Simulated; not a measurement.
# NClCa2, r2SCAN: a self-consistent calculation at fixed positions

Program: an electronic-structure code (development build), plane waves with its own PAW datasets. The cell is a known structure type with other elements put in, at an estimated volume. It was generated, and needn't be a real material.

## Input

Lengths are in Å, energies in eV and positions fractional. Keys for the starting density, mixing and convergence are left out.

```yaml
crystal:
  lattice:
    - [1.851881, 3.207546, 0.0]
    - [-1.851881, 3.207546, 0.0]
    - [0.0, -2.138364, 6.634789]
  atoms:
    - { symbol: "N", position: [0.5, 0.5, 0.5] }
    - { symbol: Cl, position: [0.0, 0.0, 0.0] }
    - { symbol: Ca, position: [0.2308, 0.2308, 0.6924] }
    - { symbol: Ca, position: [0.7692, 0.7692, 0.3076] }
kpoints:
  mp_grid: { grid: [6, 6, 3], shift: [0.0, 0.0, 0.0] }
magnetization:
  spin_polarized: false
scf:
  occupations: { method: fermi_dirac, width: 0.0317 }
  lower_state_search: "off"
hamiltonian:
  pseudopotentials: { kind: paw }
  xc: r2scan
basis:
  ecutwfc: 500
```

## Result

- Free energy: -5118.9216 eV per cell, -1279.7304 eV per atom (its zero depends on the PAW datasets)
- Energy extrapolated to zero smearing: -5118.9216 eV per cell
- Valence electrons: 32
- k-points at the start of the run: 34
- Spin: not polarised

Electrons near each atom are the smooth valence density's integral over a sphere (radii in Å: N 1.02, Cl 1.28, Ca 1.40). The spheres may overlap, only waves up to 11 Å⁻¹ are summed, and the values aren't ionic charges.

| Atom | Electrons |
|---|---|
| N 1 | 4.74 |
| Cl 2 | 6.28 |
| Ca 3 | 8.52 |
| Ca 4 | 8.52 |

Long-wave Fourier components of the smooth valence density, as its integral over the cell times exp(-iG·r), in electrons:

| h k l | d, Å | Re | Im |
|---|---|---|---|
| 0 0 1 | 6.635 | -4.93 | 0.00 |
| 0 0 2 | 3.317 | -1.17 | 0.00 |
| 1 1 -1 | 3.167 | 1.43 | 0.00 |
| 0 1 0 | 3.167 | 1.43 | 0.00 |
| 1 0 0 | 3.167 | 1.43 | 0.00 |
| 0 1 -1 | 3.053 | -3.84 | 0.00 |
| 1 0 -1 | 3.053 | -3.84 | 0.00 |
| 1 1 0 | 3.053 | -3.84 | 0.00 |
| 1 1 -2 | 2.696 | 15.3 | 0.00 |
| 0 1 1 | 2.696 | 15.3 | 0.00 |
| 1 0 1 | 2.696 | 15.3 | 0.00 |
| 1 1 1 | 2.498 | 5.10 | 0.00 |
| 0 1 -2 | 2.498 | 5.10 | 0.00 |
| 1 0 -2 | 2.498 | 5.10 | 0.00 |

This state isn't known to be the ground state.
